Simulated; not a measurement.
# F6TiRb2Ba, a composed functional: a self-consistent calculation at fixed positions

Program: an electronic-structure code (development build), plane waves with its own PAW datasets. The cell is a known structure type with other elements put in, then strained and with its atoms displaced. It was generated, and needn't be a real material.

## Input

Lengths are in Å, energies in eV and positions fractional. Keys for the starting density, mixing and convergence are left out.

```yaml
crystal:
  lattice:
    - [0.012502, 4.486354, 4.552768]
    - [4.52328, -0.008574, 4.573845]
    - [4.518548, 4.502699, -0.003843]
  atoms:
    - { symbol: F, position: [0.789895, 0.241746, 0.211988] }
    - { symbol: F, position: [0.229386, 0.799774, 0.20496] }
    - { symbol: F, position: [0.217779, 0.784613, 0.763102] }
    - { symbol: F, position: [0.802571, 0.192661, 0.739154] }
    - { symbol: F, position: [0.234226, 0.211889, 0.799025] }
    - { symbol: F, position: [0.784152, 0.779202, 0.205205] }
    - { symbol: Ti, position: [0.020662, 0.988087, 0.98823] }
    - { symbol: Rb, position: [0.235142, 0.269239, 0.254311] }
    - { symbol: Rb, position: [0.737146, 0.75249, 0.746119] }
    - { symbol: Ba, position: [0.49259, 0.518233, 0.495351] }
kpoints:
  mp_grid: { grid: [4, 4, 4], shift: [0.0, 0.5, 0.0] }
magnetization:
  spin_polarized: false
scf:
  occupations: { method: fermi_dirac }
  lower_state_search: "off"
hamiltonian:
  pseudopotentials: { kind: paw }
  xc: { exchange: r2scan, correlation: pbesol }
basis:
  ecutwfc: 500
```

## Result

- Free energy: -19933.9008 eV per cell, -1993.3901 eV per atom (its zero depends on the PAW datasets)
- Energy extrapolated to zero smearing: -19933.7329 eV per cell
- Valence electrons: 82
- k-points at the start of the run: 32
- Spin: not polarised

Electrons near each atom are the smooth valence density's integral over a sphere (radii in Å: F 0.96, Ti 1.40, Rb 1.40, Ba 1.40). The spheres may overlap, only waves up to 11 Å⁻¹ are summed, and the values aren't ionic charges.

| Atom | Electrons |
|---|---|
| F 1 | 6.75 |
| F 2 | 6.80 |
| F 3 | 6.80 |
| F 4 | 6.76 |
| F 5 | 6.77 |
| F 6 | 6.77 |
| Ti 7 | 11.47 |
| Rb 8 | 7.46 |
| Rb 9 | 7.46 |
| Ba 10 | 7.46 |

Long-wave Fourier components of the smooth valence density, as its integral over the cell times exp(-iG·r), in electrons:

| h k l | d, Å | Re | Im |
|---|---|---|---|
| 0 1 0 | 5.239 | 11.4 | 1.48 |
| 0 0 1 | 5.232 | 10.1 | 0.88 |
| 1 1 1 | 5.226 | 5.92 | 0.38 |
| 1 0 0 | 5.207 | 11.2 | -1.98 |
| 1 1 0 | 4.565 | 16.5 | -3.15 |
| 0 1 1 | 4.515 | 15.7 | 4.44 |
| 1 0 1 | 4.499 | 16.4 | -2.23 |
| 1 2 1 | 3.216 | 8.99 | 2.43 |
| 0 1 -1 | 3.213 | 11.5 | -1.86 |
| 1 0 -1 | 3.204 | 10.4 | -2.25 |
| 2 1 1 | 3.196 | 9.43 | 0.67 |
| 1 1 2 | 3.189 | 9.49 | -3.48 |
| 1 -1 0 | 3.184 | 11.1 | 0.06 |
| 1 2 0 | 2.753 | 3.84 | 0.33 |

This state isn't known to be the ground state.
